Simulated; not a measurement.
# Cl5Fe2, a composed functional: a self-consistent calculation at fixed positions

Program: an electronic-structure code (development build), plane waves with its own PAW datasets. The cell is a crystal's, with a point defect. It was generated, and needn't be a real material.

## Input

Lengths are in Å, energies in eV and positions fractional. Keys for the starting density, mixing and convergence are left out.

```yaml
crystal:
  lattice:
    - [9.476805, -0.096109, -0.018721]
    - [-0.048055, 5.00279, -0.053013]
    - [-0.00936, -0.053013, 4.778561]
  atoms:
    - { symbol: Cl, position: [0.248932, 0.993807, 0.005404] }
    - { symbol: Cl, position: [0.749466, 0.998095, 0.000788] }
    - { symbol: Cl, position: [0.003337, 0.50004, 0.002406] }
    - { symbol: Cl, position: [0.498121, 0.501589, 0.992682] }
    - { symbol: Cl, position: [0.005902, 0.003658, 0.495774] }
    - { symbol: Fe, position: [0.999242, 0.001669, 0.003175] }
    - { symbol: Fe, position: [0.500516, 0.998151, 0.999563] }
kpoints:
  mp_grid: { grid: [2, 4, 4], shift: [0.0, 0.0, 0.0] }
magnetization:
  spin_polarized: false
scf:
  occupations: { method: fermi_dirac }
  lower_state_search: "off"
hamiltonian:
  pseudopotentials: { kind: paw }
  xc: { exchange: { b88: 0.64, rpw86: 0.36 }, correlation: pbe }
basis:
  ecutwfc: 420
```

## Result

- Free energy: -14426.0395 eV per cell, -2060.8628 eV per atom (its zero depends on the PAW datasets)
- Energy extrapolated to zero smearing: -14425.6935 eV per cell
- Valence electrons: 67
- k-points at the start of the run: 20
- Spin: not polarised

Electrons near each atom are the smooth valence density's integral over a sphere (radii in Å: Cl 1.28, Fe 1.40). The spheres may overlap, only waves up to 11 Å⁻¹ are summed, and the values aren't ionic charges.

| Atom | Electrons |
|---|---|
| Cl 1 | 6.16 |
| Cl 2 | 6.16 |
| Cl 3 | 6.12 |
| Cl 4 | 6.12 |
| Cl 5 | 6.16 |
| Fe 6 | 15.29 |
| Fe 7 | 15.03 |

Long-wave Fourier components of the smooth valence density, as its integral over the cell times exp(-iG·r), in electrons:

| h k l | d, Å | Re | Im |
|---|---|---|---|
| 1 0 0 | 9.475 | 6.63 | -0.34 |
| 0 1 0 | 5.001 | 32.6 | 0.23 |
| 0 0 1 | 4.778 | 43.1 | -0.42 |
| 2 0 0 | 4.738 | 32.2 | -0.55 |
| 1 -1 0 | 4.460 | 5.00 | 0.56 |
| 1 1 0 | 4.387 | 5.21 | -0.38 |
| 1 0 -1 | 4.273 | -4.92 | 0.87 |
| 1 0 1 | 4.259 | -5.20 | -0.61 |
| 0 1 -1 | 3.493 | 20.1 | 0.98 |
| 2 -1 0 | 3.474 | 11.7 | -0.03 |
| 0 1 1 | 3.418 | 19.9 | -0.25 |
| 2 1 0 | 3.406 | 11.7 | -0.51 |
| 2 0 -1 | 3.371 | 19.9 | 0.22 |
| 2 0 1 | 3.357 | 19.9 | 0.13 |

This state isn't known to be the ground state.
